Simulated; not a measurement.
# LuSe, PBE with spin-orbit coupling: a self-consistent calculation at fixed positions

Program: an electronic-structure code (development build), plane waves with its own PAW datasets. The cell is a known structure type with other elements put in, at an estimated volume. It was generated, and needn't be a real material.

## Input

Lengths are in Å, energies in eV and positions fractional. Keys for the starting density, mixing and convergence are left out.

```yaml
crystal:
  lattice:
    - [0.0, 2.750286, 2.750286]
    - [2.750286, 0.0, 2.750286]
    - [2.750286, 2.750286, 0.0]
  atoms:
    - { symbol: Lu, position: [0.0, 0.0, 0.0] }
    - { symbol: Se, position: [0.5, 0.5, 0.5] }
kpoints:
  mp_grid: { grid: [6, 6, 6], shift: [0.0, 0.0, 0.0] }
magnetization:
  noncollinear: true
  spin_orbit: true
scf:
  occupations: { method: cold, width: 0.0122 }
hamiltonian:
  pseudopotentials: { kind: paw_fr }
  xc: pbe
basis:
  ecutwfc: 420
```

## Result

- Free energy: -20221.8018 eV per cell, -10110.9009 eV per atom (its zero depends on the PAW datasets)
- Energy extrapolated to zero smearing: -20221.8018 eV per cell
- Valence electrons: 41
- k-points at the start of the run: 16
- Spin: spinor wavefunctions, with every site's spin moment under 0.01 μB

Electrons near each atom are the smooth valence density's integral over a sphere (radii in Å: Lu 1.40, Se 1.40). The spheres may overlap, only waves up to 11 Å⁻¹ are summed, and the values aren't ionic charges.

| Atom | Electrons |
|---|---|
| Lu 1 | 23.03 |
| Se 2 | 15.37 |

Long-wave Fourier components of the smooth valence density, as its integral over the cell times exp(-iG·r), in electrons:

| h k l | d, Å | Re | Im |
|---|---|---|---|
| 0 0 1 | 3.176 | 6.44 | 0.00 |
| 0 1 0 | 3.176 | 6.44 | 0.00 |
| 1 0 0 | 3.176 | 6.44 | 0.00 |
| 1 1 1 | 3.176 | 6.44 | 0.00 |
| 0 1 1 | 2.750 | 26.5 | 0.00 |
| 1 0 1 | 2.750 | 26.5 | 0.00 |
| 1 1 0 | 2.750 | 26.5 | 0.00 |
| 0 1 -1 | 1.945 | 19.7 | 0.00 |
| 1 0 -1 | 1.945 | 19.7 | 0.00 |
| 1 1 2 | 1.945 | 19.7 | 0.00 |
| 1 2 1 | 1.945 | 19.7 | 0.00 |
| 1 -1 0 | 1.945 | 19.7 | 0.00 |
| 2 1 1 | 1.945 | 19.7 | 0.00 |
| 0 1 2 | 1.659 | 3.71 | 0.00 |

This state isn't known to be the ground state.
